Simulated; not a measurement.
# Zn2Mg2, PBE0: a self-consistent calculation at fixed positions

Program: an electronic-structure code (development build), plane waves with its own PAW datasets. The cell is a known structure type with other elements put in, at an estimated volume. It was generated, and needn't be a real material.

## Input

Lengths are in Å, energies in eV and positions fractional. Keys for the starting density, mixing and convergence are left out.

```yaml
crystal:
  lattice:
    - [4.523916, 0.0, 0.0]
    - [0.0, 2.91685, 0.0]
    - [0.0, 0.0, 4.769675]
  atoms:
    - { symbol: Zn, position: [0.25, 0.0, 0.177] }
    - { symbol: Zn, position: [0.75, 0.0, 0.823] }
    - { symbol: Mg, position: [0.25, 0.5, 0.682] }
    - { symbol: Mg, position: [0.75, 0.5, 0.318] }
kpoints:
  mp_grid: { grid: [3, 4, 3], shift: [0, 0, 0] }
magnetization:
  spin_polarized: false
scf:
  occupations: { method: fermi_dirac, width: 0.0861 }
hamiltonian:
  pseudopotentials: { kind: paw }
  xc: pbe0
basis:
  ecutwfc: 420
```

## Result

The hybrid ran on the mesh above. Its free energy and density were then corrected to a 4×6×4 mesh, by adding the change that a PBE run showed between the two meshes.

- Free energy: -10486.5403 eV per cell, -2621.6351 eV per atom (its zero depends on the PAW datasets)
- Valence electrons: 44
- k-points at the start of the run: 12
- Spin: not polarised

Electrons near each atom are the smooth valence density's integral over a sphere (radii in Å: Zn 1.40, Mg 1.40). The spheres may overlap, only waves up to 11 Å⁻¹ are summed, and the values aren't ionic charges.

| Atom | Electrons |
|---|---|
| Zn 1 | 11.39 |
| Zn 2 | 11.39 |
| Mg 3 | 9.14 |
| Mg 4 | 9.14 |

Long-wave Fourier components of the smooth valence density, as its integral over the cell times exp(-iG·r), in electrons:

| h k l | d, Å | Re | Im |
|---|---|---|---|
| 0 0 1 | 4.770 | 2.08 | 0.00 |
| 1 0 1 | 3.282 | -2.51 | 0.00 |
| 1 0 -1 | 3.282 | 2.51 | 0.00 |
| 0 1 0 | 2.917 | 2.66 | 0.00 |
| 0 1 1 | 2.488 | 12.0 | 0.00 |
| 0 1 -1 | 2.488 | 12.0 | 0.00 |
| 0 0 2 | 2.385 | -17.2 | 0.00 |
| 2 0 0 | 2.262 | -26.3 | 0.00 |
| 1 1 1 | 2.180 | -23.2 | 0.00 |
| 1 1 -1 | 2.180 | 23.2 | 0.00 |
| 1 -1 1 | 2.180 | -23.2 | 0.00 |
| 1 -1 -1 | 2.180 | 23.2 | 0.00 |
| 1 0 2 | 2.110 | -19.4 | 0.00 |
| 1 0 -2 | 2.110 | 19.4 | 0.00 |

This state isn't known to be the ground state.
